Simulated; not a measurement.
# Na2S4Sb2, a composed functional: a self-consistent calculation at fixed positions

Program: an electronic-structure code (development build), plane waves with its own PAW datasets. The cell is strained, with displaced atoms. It was generated, and needn't be a real material.

## Input

Lengths are in Å, energies in eV and positions fractional. Keys for the starting density, mixing and convergence are left out.

```yaml
crystal:
  lattice:
    - [5.927126, -0.044178, -0.007651]
    - [-0.051396, 5.871026, 0.048962]
    - [-2.753296, -2.679246, 5.771164]
  atoms:
    - { symbol: Na, position: [0.364885, 0.631811, 0.737466] }
    - { symbol: Na, position: [0.641506, 0.371703, 0.250918] }
    - { symbol: S, position: [0.316638, 0.123126, 0.73375] }
    - { symbol: S, position: [0.689656, 0.880592, 0.264176] }
    - { symbol: Sb, position: [0.09534, 0.892038, 0.242246] }
    - { symbol: Sb, position: [0.896352, 0.094121, 0.747521] }
    - { symbol: S, position: [0.127573, 0.30975, 0.234703] }
    - { symbol: S, position: [0.866746, 0.685195, 0.757469] }
kpoints:
  mp_grid: { grid: [2, 2, 2], shift: [0, 0, 0] }
magnetization:
  spin_polarized: false
scf:
  occupations: { method: gaussian, width: 0.2229 }
hamiltonian:
  pseudopotentials: { kind: paw }
  xc: { preset: r2scan0, exx: 0.394 }
basis:
  ecutwfc: 500
```

## Result

The hybrid ran on the mesh above. Its free energy and density were then corrected to a 4×4×3 mesh, by adding the change that an r2SCAN run showed between the two meshes.

- Free energy: -19602.4128 eV per cell, -2450.3016 eV per atom (its zero depends on the PAW datasets)
- Valence electrons: 72
- k-points at the start of the run: 8
- Spin: not polarised

Electrons near each atom are the smooth valence density's integral over a sphere (radii in Å: Na 1.40, S 1.32, Sb 1.40). The spheres may overlap, only waves up to 11 Å⁻¹ are summed, and the values aren't ionic charges.

| Atom | Electrons |
|---|---|
| Na 1 | 8.21 |
| Na 2 | 8.21 |
| S 3 | 5.29 |
| S 4 | 5.32 |
| Sb 5 | 12.89 |
| Sb 6 | 12.89 |
| S 7 | 5.32 |
| S 8 | 5.34 |

Long-wave Fourier components of the smooth valence density, as the integral over the cell of the density times exp(-iG·r), in electrons:

| h k l | d, Å | Re | Im |
|---|---|---|---|
| 0 0 1 | 5.790 | -0.50 | 0.00 |
| 1 0 0 | 5.341 | 12.2 | 0.89 |
| 0 1 0 | 5.338 | 11.9 | 0.80 |
| 1 0 -1 | 5.208 | 1.87 | 0.74 |
| 0 1 -1 | 5.131 | -0.72 | -0.68 |
| 1 -1 0 | 4.205 | 11.1 | -0.11 |
| 1 1 -1 | 4.131 | 0.09 | 0.12 |
| 1 1 0 | 3.456 | 21.3 | 0.89 |
| 1 -1 -1 | 3.424 | 20.5 | -1.33 |
| 1 -1 1 | 3.381 | -20.2 | -0.50 |
| 0 1 1 | 3.299 | -0.26 | 0.37 |
| 1 0 1 | 3.281 | 1.81 | -0.71 |
| 1 1 -2 | 3.277 | -20.5 | 0.98 |
| 1 0 -2 | 3.189 | -4.98 | -0.36 |

This state isn't known to be the ground state.
